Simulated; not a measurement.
# Si3O6, a composed functional: a self-consistent calculation at fixed positions

Program: an electronic-structure code (development build), plane waves with its own PAW datasets. The cell matches entry 9005030 of the Crystallography Open Database, at 1.024 times its volume per atom.

## Input

Lengths are in Å, energies in eV and positions fractional. Keys for the starting density, mixing and convergence are left out.

```yaml
crystal:
  lattice:
    - [5.03753254, 0.0, 0.0]
    - [-2.51876627, 4.36262899, 0.0]
    - [0.0, 0.0, 5.50114441]
  atoms:
    - { symbol: Si, position: [0.5, 0.0, 0.0] }
    - { symbol: Si, position: [0.5, 0.5, 0.33333] }
    - { symbol: Si, position: [0.0, 0.5, 0.66667] }
    - { symbol: O, position: [0.4149, 0.20745, 0.16667] }
    - { symbol: O, position: [0.20745, 0.4149, 0.5] }
    - { symbol: O, position: [0.79255, 0.20745, 0.83334] }
    - { symbol: O, position: [0.5851, 0.79255, 0.16667] }
    - { symbol: O, position: [0.79255, 0.5851, 0.5] }
    - { symbol: O, position: [0.20745, 0.79255, 0.83334] }
kpoints:
  mp_grid: { grid: [4, 4, 3], shift: [0.0, 0.0, 0.0] }
magnetization:
  spin_polarized: false
scf:
  occupations: { method: gaussian, width: 0.0528 }
  lower_state_search: "off"
hamiltonian:
  pseudopotentials: { kind: paw }
  xc:
    exchange: { pbe: { weight: 1.0, kappa: 1.097, mu: 0.2016 } }
    correlation: lyp
basis:
  ecutwfc: 420
```

## Result

- Free energy: -5321.7363 eV per cell, -591.3040 eV per atom (its zero depends on the PAW datasets)
- Energy extrapolated to zero smearing: -5321.7363 eV per cell
- Valence electrons: 48
- k-points at the start of the run: 8
- Spin: not polarised

Electrons near each atom are the smooth valence density's integral over a sphere (radii in Å: Si 1.40, O 0.95). The spheres may overlap, only waves up to 11 Å⁻¹ are summed, and the values aren't ionic charges.

| Atom | Electrons |
|---|---|
| Si 1 | 7.59 |
| Si 2 | 7.59 |
| Si 3 | 7.59 |
| O 4 | 6.02 |
| O 5 | 6.02 |
| O 6 | 6.02 |
| O 7 | 6.02 |
| O 8 | 6.02 |
| O 9 | 6.02 |

Long-wave Fourier components of the smooth valence density, as its integral over the cell times exp(-iG·r), in electrons:

| h k l | d, Å | Re | Im |
|---|---|---|---|
| 0 1 0 | 4.363 | -5.32 | 0.00 |
| 1 0 0 | 4.363 | -5.32 | 0.00 |
| 1 -1 0 | 4.363 | -5.32 | 0.00 |
| 0 1 1 | 3.418 | 13.4 | 0.00 |
| 0 1 -1 | 3.418 | 13.4 | 0.00 |
| 1 0 1 | 3.418 | -6.72 | 11.6 |
| 1 0 -1 | 3.418 | -6.72 | -11.6 |
| 1 -1 1 | 3.418 | -6.72 | -11.6 |
| 1 -1 -1 | 3.418 | -6.72 | 11.6 |
| 1 1 0 | 2.519 | -3.83 | 0.00 |
| 1 -2 0 | 2.519 | -3.83 | 0.00 |
| 2 -1 0 | 2.519 | -3.83 | 0.00 |
| 0 1 2 | 2.327 | -7.81 | 0.00 |
| 0 1 -2 | 2.327 | -7.81 | 0.00 |

This state isn't known to be the ground state.
